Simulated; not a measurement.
# Ce2, a composed functional: a self-consistent calculation at fixed positions

Program: an electronic-structure code (development build), plane waves with its own PAW datasets. The cell is strained, with displaced atoms. It was generated, and needn't be a real material.

## Input

Lengths are in Å, energies in eV and positions fractional. Keys for the starting density, mixing and convergence are left out.

```yaml
crystal:
  lattice:
    - [1.5591485, 2.99822488, -0.01372225]
    - [1.60873881, -3.02376715, -0.00575053]
    - [0.03301688, 0.00696182, -5.28211632]
  atoms:
    - { symbol: Ce, position: [0.11392229, 0.90646873, 0.74926577] }
    - { symbol: Ce, position: [0.88402168, 0.10450503, 0.25170358] }
kpoints:
  mp_grid: { grid: [4, 4, 2], shift: [0, 0, 0] }
magnetization:
  spin_polarized: false
scf:
  occupations: { method: fermi_dirac }
hamiltonian:
  pseudopotentials: { kind: paw }
  xc: { preset: r2scan0, exx: 0.064 }
basis:
  ecutwfc: 500
```

## Result

The hybrid ran on the mesh above. Its free energy and density were then corrected to a 6×6×4 mesh, by adding the change that an r2SCAN run showed between the two meshes.

- Free energy: -13178.3568 eV per cell, -6589.1784 eV per atom (its zero depends on the PAW datasets)
- Valence electrons: 24
- k-points at the start of the run: 20
- Spin: not polarised

Electrons near each atom are the smooth valence density's integral over a sphere (radii in Å: Ce 1.40). The spheres may overlap, only waves up to 11 Å⁻¹ are summed, and the values aren't ionic charges.

| Atom | Electrons |
|---|---|
| Ce 1 | 9.66 |
| Ce 2 | 9.66 |

Long-wave Fourier components of the smooth valence density, as its integral over the cell times exp(-iG·r), in electrons:

| h k l | d, Å | Re | Im |
|---|---|---|---|
| 0 0 1 | 5.282 | -0.13 | 0.00 |
| 1 -1 0 | 3.011 | 2.08 | 0.09 |
| 0 1 0 | 2.822 | 6.56 | -0.23 |
| 1 0 0 | 2.785 | 5.90 | 0.04 |
| 0 0 2 | 2.641 | -6.86 | 0.04 |
| 1 -1 1 | 2.619 | 6.51 | 0.25 |
| 1 -1 -1 | 2.612 | -6.50 | -0.29 |
| 0 1 1 | 2.499 | -3.53 | 0.13 |
| 0 1 -1 | 2.479 | 3.38 | -0.11 |
| 1 0 1 | 2.476 | 3.83 | 0.01 |
| 1 0 -1 | 2.451 | -3.81 | -0.04 |
| 1 -1 2 | 1.988 | -0.62 | -0.02 |
| 1 -1 -2 | 1.983 | -0.54 | -0.03 |
| 0 1 2 | 1.938 | -1.94 | 0.08 |

This state isn't known to be the ground state.
